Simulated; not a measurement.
# WF, a composed functional: a self-consistent calculation at fixed positions

Program: an electronic-structure code (development build), plane waves with its own PAW datasets. The cell is a known structure type with other elements put in, at an estimated volume. It was generated, and needn't be a real material.

## Input

Lengths are in Å, energies in eV and positions fractional. Keys for the starting density, mixing and convergence are left out.

```yaml
crystal:
  lattice:
    - [1.51435712, 2.62294116, 0.0]
    - [-1.51435712, 2.62294116, 0.0]
    - [0.0, 0.0, 2.95411743]
  atoms:
    - { symbol: W, position: [0.0, 0.0, 0.0] }
    - { symbol: F, position: [0.66667, 0.66666, 0.5] }
kpoints:
  mp_grid: { grid: [7, 7, 6], shift: [0.0, 0.0, 0.5] }
magnetization:
  spin_polarized: false
scf:
  occupations: { method: fermi_dirac }
  lower_state_search: "off"
hamiltonian:
  pseudopotentials: { kind: paw }
  xc:
    exchange: { pbe: { weight: 1.0, kappa: 1.141, mu: 0.2482 } }
    correlation: pbesol
basis:
  ecutwfc: 420
```

## Result

- Free energy: -11258.7053 eV per cell, -5629.3526 eV per atom (its zero depends on the PAW datasets)
- Energy extrapolated to zero smearing: -11258.6702 eV per cell
- Valence electrons: 21
- k-points at the start of the run: 24
- Spin: not polarised

Electrons near each atom are the smooth valence density's integral over a sphere (radii in Å: W 1.40, F 0.96). The spheres may overlap, only waves up to 11 Å⁻¹ are summed, and the values aren't ionic charges.

| Atom | Electrons |
|---|---|
| W 1 | 12.43 |
| F 2 | 6.79 |

Long-wave Fourier components of the smooth valence density, as its integral over the cell times exp(-iG·r), in electrons:

| h k l | d, Å | Re | Im |
|---|---|---|---|
| 0 0 1 | 2.954 | 2.01 | 0.00 |
| 0 1 0 | 2.623 | 3.71 | 4.18 |
| 1 1 0 | 2.623 | 3.71 | -4.18 |
| 1 0 0 | 2.623 | 3.71 | 4.18 |
| 0 1 1 | 1.961 | 5.68 | -3.41 |
| 0 1 -1 | 1.961 | 5.68 | -3.41 |
| 1 1 1 | 1.961 | 5.68 | 3.41 |
| 1 1 -1 | 1.961 | 5.68 | 3.41 |
| 1 0 1 | 1.961 | 5.68 | -3.41 |
| 1 0 -1 | 1.961 | 5.68 | -3.41 |
| 1 2 0 | 1.514 | 4.71 | 0.00 |
| 1 -1 0 | 1.514 | 4.71 | 0.00 |
| 2 1 0 | 1.514 | 4.71 | 0.00 |
| 0 0 2 | 1.477 | 4.61 | 0.00 |

This state isn't known to be the ground state.
